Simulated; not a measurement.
# Ni2Sc3S8NaSe, r2SCAN: a self-consistent calculation at fixed positions

Program: an electronic-structure code (development build), plane waves with its own PAW datasets. The cell is a crystal's, with a point defect. It was generated, and needn't be a real material.

## Input

Lengths are in Å, energies in eV and positions fractional. Keys for the starting density, mixing and convergence are left out.

```yaml
crystal:
  lattice:
    - [3.776184, 6.780342, -0.044022]
    - [-3.814285, 6.80234, -0.021706]
    - [-0.017874, -0.030394, 6.081456]
  atoms:
    - { symbol: Ni, position: [0.654667, 0.667035, 0.398669] }
    - { symbol: Ni, position: [0.341665, 0.326733, 0.60704] }
    - { symbol: Sc, position: [0.495332, 0.492258, 0.002727] }
    - { symbol: Sc, position: [0.011869, 0.493061, 0.004842] }
    - { symbol: Sc, position: [0.500375, 0.997797, 0.000954] }
    - { symbol: S, position: [0.663639, 0.6646, 0.780205] }
    - { symbol: S, position: [0.337963, 0.319138, 0.231549] }
    - { symbol: S, position: [0.358452, 0.814782, 0.245599] }
    - { symbol: S, position: [0.825835, 0.355148, 0.238406] }
    - { symbol: S, position: [0.82383, 0.829082, 0.230332] }
    - { symbol: S, position: [0.176754, 0.182183, 0.757672] }
    - { symbol: S, position: [0.184505, 0.636826, 0.758215] }
    - { symbol: S, position: [0.643901, 0.180573, 0.76599] }
    - { symbol: Na, position: [0.003789, 0.99909, 0.507197] }
    - { symbol: Se, position: [0.892512, 0.160042, 0.94607] }
kpoints:
  mp_grid: { grid: [3, 3, 3], shift: [0.0, 0.0, 0.0] }
magnetization:
  spin_polarized: false
scf:
  occupations: { method: fermi_dirac }
  lower_state_search: "off"
hamiltonian:
  pseudopotentials: { kind: paw }
  xc: r2scan
basis:
  ecutwfc: 500
```

## Result

- Free energy: -32342.0641 eV per cell, -2156.1376 eV per atom (its zero depends on the PAW datasets)
- Energy extrapolated to zero smearing: -32341.8857 eV per cell
- Valence electrons: 142
- k-points at the start of the run: 14
- Spin: not polarised

Electrons near each atom are the smooth valence density's integral over a sphere (radii in Å: Ni 1.38, Sc 1.40, S 1.32, Na 1.40, Se 1.40). The spheres may overlap, only waves up to 11 Å⁻¹ are summed, and the values aren't ionic charges.

| Atom | Electrons |
|---|---|
| Ni 1 | 17.63 |
| Ni 2 | 17.75 |
| Sc 3 | 9.58 |
| Sc 4 | 9.51 |
| Sc 5 | 9.52 |
| S 6 | 5.40 |
| S 7 | 5.46 |
| S 8 | 5.39 |
| S 9 | 5.50 |
| S 10 | 5.31 |
| S 11 | 5.40 |
| S 12 | 5.37 |
| S 13 | 5.63 |
| Na 14 | 8.28 |
| Se 15 | 15.29 |

Long-wave Fourier components of the smooth valence density, as its integral over the cell times exp(-iG·r), in electrons:

| h k l | d, Å | Re | Im |
|---|---|---|---|
| 1 1 0 | 6.791 | -5.56 | -4.38 |
| 0 1 0 | 6.642 | -12.1 | -13.5 |
| 1 0 0 | 6.610 | -11.3 | 7.45 |
| 0 0 1 | 6.081 | 10.2 | 4.99 |
| 1 1 -1 | 4.553 | 23.3 | -6.24 |
| 1 1 1 | 4.508 | -9.72 | 1.76 |
| 1 0 -1 | 4.498 | -7.35 | 4.24 |
| 0 1 1 | 4.486 | 24.1 | -8.71 |
| 0 1 -1 | 4.484 | -19.2 | -13.2 |
| 1 0 1 | 4.453 | 21.6 | 11.3 |
| 1 2 0 | 3.898 | 32.9 | -10.4 |
| 2 1 0 | 3.878 | 41.4 | 5.55 |
| 1 -1 0 | 3.795 | 28.7 | 13.0 |
| 2 2 0 | 3.396 | 7.81 | -7.76 |

This state isn't known to be the ground state.
